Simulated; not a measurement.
# F11Hf2VNa, r2SCAN: a self-consistent calculation at fixed positions

Program: an electronic-structure code (development build), plane waves with its own PAW datasets. The cell is strained, with displaced atoms. It was generated, and needn't be a real material.

## Input

Lengths are in Å, energies in eV and positions fractional. Keys for the starting density, mixing and convergence are left out.

```yaml
crystal:
  lattice:
    - [4.664269, 3.441982, -0.015779]
    - [4.700901, -3.491329, 0.002974]
    - [3.51039, 0.00083, -7.121603]
  atoms:
    - { symbol: F, position: [0.272915, 0.285355, 0.870642] }
    - { symbol: F, position: [0.739969, 0.769214, 0.101507] }
    - { symbol: Hf, position: [0.519807, 0.516069, 0.76769] }
    - { symbol: Hf, position: [0.506777, 0.505055, 0.203439] }
    - { symbol: V, position: [0.951424, 0.033277, 0.498213] }
    - { symbol: F, position: [0.526023, 0.514327, 0.486176] }
    - { symbol: F, position: [0.222836, 0.768409, 0.723368] }
    - { symbol: F, position: [0.186734, 0.786818, 0.304562] }
    - { symbol: F, position: [0.791878, 0.186048, 0.319752] }
    - { symbol: F, position: [0.818161, 0.216828, 0.703778] }
    - { symbol: F, position: [0.331693, 0.647048, 0.002818] }
    - { symbol: F, position: [0.650576, 0.337795, 0.010151] }
    - { symbol: Na, position: [0.970611, 0.984611, 0.04192] }
    - { symbol: F, position: [0.241999, 0.209248, 0.375814] }
    - { symbol: F, position: [0.748722, 0.748841, 0.627824] }
kpoints:
  mp_grid: { grid: [4, 4, 3], shift: [0.0, 0.0, 0.0] }
magnetization:
  spin_polarized: false
scf:
  occupations: { method: fermi_dirac }
  lower_state_search: "off"
hamiltonian:
  pseudopotentials: { kind: paw }
  xc: r2scan
basis:
  ecutwfc: 500
```

## Result

- Free energy: -44797.6140 eV per cell, -2986.5076 eV per atom (its zero depends on the PAW datasets)
- Energy extrapolated to zero smearing: -44797.4407 eV per cell
- Valence electrons: 151
- k-points at the start of the run: 26
- Spin: not polarised

Electrons near each atom are the smooth valence density's integral over a sphere (radii in Å: F 0.96, Hf 1.40, V 1.40, Na 1.40). The spheres may overlap, only waves up to 11 Å⁻¹ are summed, and the values aren't ionic charges.

| Atom | Electrons |
|---|---|
| F 1 | 6.75 |
| F 2 | 6.75 |
| Hf 3 | 24.35 |
| Hf 4 | 24.02 |
| V 5 | 12.43 |
| F 6 | 6.74 |
| F 7 | 6.77 |
| F 8 | 6.72 |
| F 9 | 6.81 |
| F 10 | 6.76 |
| F 11 | 6.85 |
| F 12 | 6.87 |
| Na 13 | 8.49 |
| F 14 | 6.72 |
| F 15 | 6.80 |

Long-wave Fourier components of the smooth valence density, as its integral over the cell times exp(-iG·r), in electrons:

| h k l | d, Å | Re | Im |
|---|---|---|---|
| 0 0 1 | 7.117 | 4.75 | -0.89 |
| 0 1 0 | 5.377 | -32.3 | 2.47 |
| 1 0 0 | 5.315 | -32.2 | 8.64 |
| 0 1 1 | 5.018 | -17.6 | -2.01 |
| 1 0 1 | 4.995 | -16.5 | -5.88 |
| 1 1 1 | 4.621 | 7.01 | 3.04 |
| 1 1 0 | 4.197 | 75.8 | -1.82 |
| 0 1 -1 | 3.808 | -12.6 | 9.99 |
| 1 0 -1 | 3.774 | -13.0 | -0.14 |
| 1 1 2 | 3.619 | -22.2 | 1.06 |
| 0 0 2 | 3.558 | -19.1 | -6.16 |
| 1 -1 0 | 3.466 | 57.0 | 6.33 |
| 1 0 2 | 3.445 | 54.4 | 8.12 |
| 0 1 2 | 3.444 | 54.0 | 0.38 |

This state isn't known to be the ground state.
